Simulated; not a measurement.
# WCuGa3, PBE: a self-consistent calculation at fixed positions

Program: an electronic-structure code (development build), plane waves with its own PAW datasets. The cell is a known structure type with other elements put in, then strained and with its atoms displaced. It was generated, and needn't be a real material.

## Input

Lengths are in Å, energies in eV and positions fractional. Keys for the starting density, mixing and convergence are left out.

```yaml
crystal:
  lattice:
    - [0.001052, 4.059889, 0.002372]
    - [4.037314, 0.001052, 0.008809]
    - [2.008363, 2.027557, -4.973981]
  atoms:
    - { symbol: W, position: [0.136147, 0.164358, 0.710283] }
    - { symbol: Cu, position: [0.517091, 0.560146, 0.954371] }
    - { symbol: Ga, position: [0.934059, 0.411098, 0.226701] }
    - { symbol: Ga, position: [0.357881, 0.867483, 0.217393] }
    - { symbol: Ga, position: [0.749024, 0.752754, 0.484703] }
kpoints:
  mp_grid: { grid: [5, 5, 4], shift: [0.0, 0.0, 0.5] }
magnetization:
  spin_polarized: false
scf:
  occupations: { method: fermi_dirac }
  lower_state_search: "off"
hamiltonian:
  pseudopotentials: { kind: paw }
  xc: pbe
basis:
  ecutwfc: 420
```

## Result

- Free energy: -28354.6009 eV per cell, -5670.9202 eV per atom (its zero depends on the PAW datasets)
- Energy extrapolated to zero smearing: -28354.5305 eV per cell
- Valence electrons: 72
- k-points at the start of the run: 50
- Spin: not polarised

Electrons near each atom are the smooth valence density's integral over a sphere (radii in Å: W 1.40, Cu 1.40, Ga 1.40). The spheres may overlap, only waves up to 11 Å⁻¹ are summed, and the values aren't ionic charges.

| Atom | Electrons |
|---|---|
| W 1 | 11.92 |
| Cu 2 | 18.88 |
| Ga 3 | 12.38 |
| Ga 4 | 12.39 |
| Ga 5 | 12.45 |

Long-wave Fourier components of the smooth valence density, as its integral over the cell times exp(-iG·r), in electrons:

| h k l | d, Å | Re | Im |
|---|---|---|---|
| 0 0 1 | 4.979 | 6.50 | -7.69 |
| 1 0 0 | 3.761 | -7.01 | 1.20 |
| 1 0 1 | 3.758 | -13.1 | -9.45 |
| 0 1 0 | 3.747 | -11.7 | 10.4 |
| 0 1 1 | 3.736 | -6.48 | 0.32 |
| 1 1 1 | 2.864 | 13.4 | -1.78 |
| 1 -1 0 | 2.862 | 11.7 | 6.00 |
| 1 0 -1 | 2.571 | -15.4 | -4.15 |
| 0 1 -1 | 2.570 | -18.8 | -2.48 |
| 1 0 2 | 2.568 | -23.3 | 6.73 |
| 0 1 2 | 2.559 | -16.9 | 6.91 |
| 0 0 2 | 2.490 | -1.08 | 0.46 |
| 1 1 0 | 2.486 | -1.51 | -26.0 |
| 1 -1 1 | 2.484 | -1.35 | 27.0 |

This state isn't known to be the ground state.
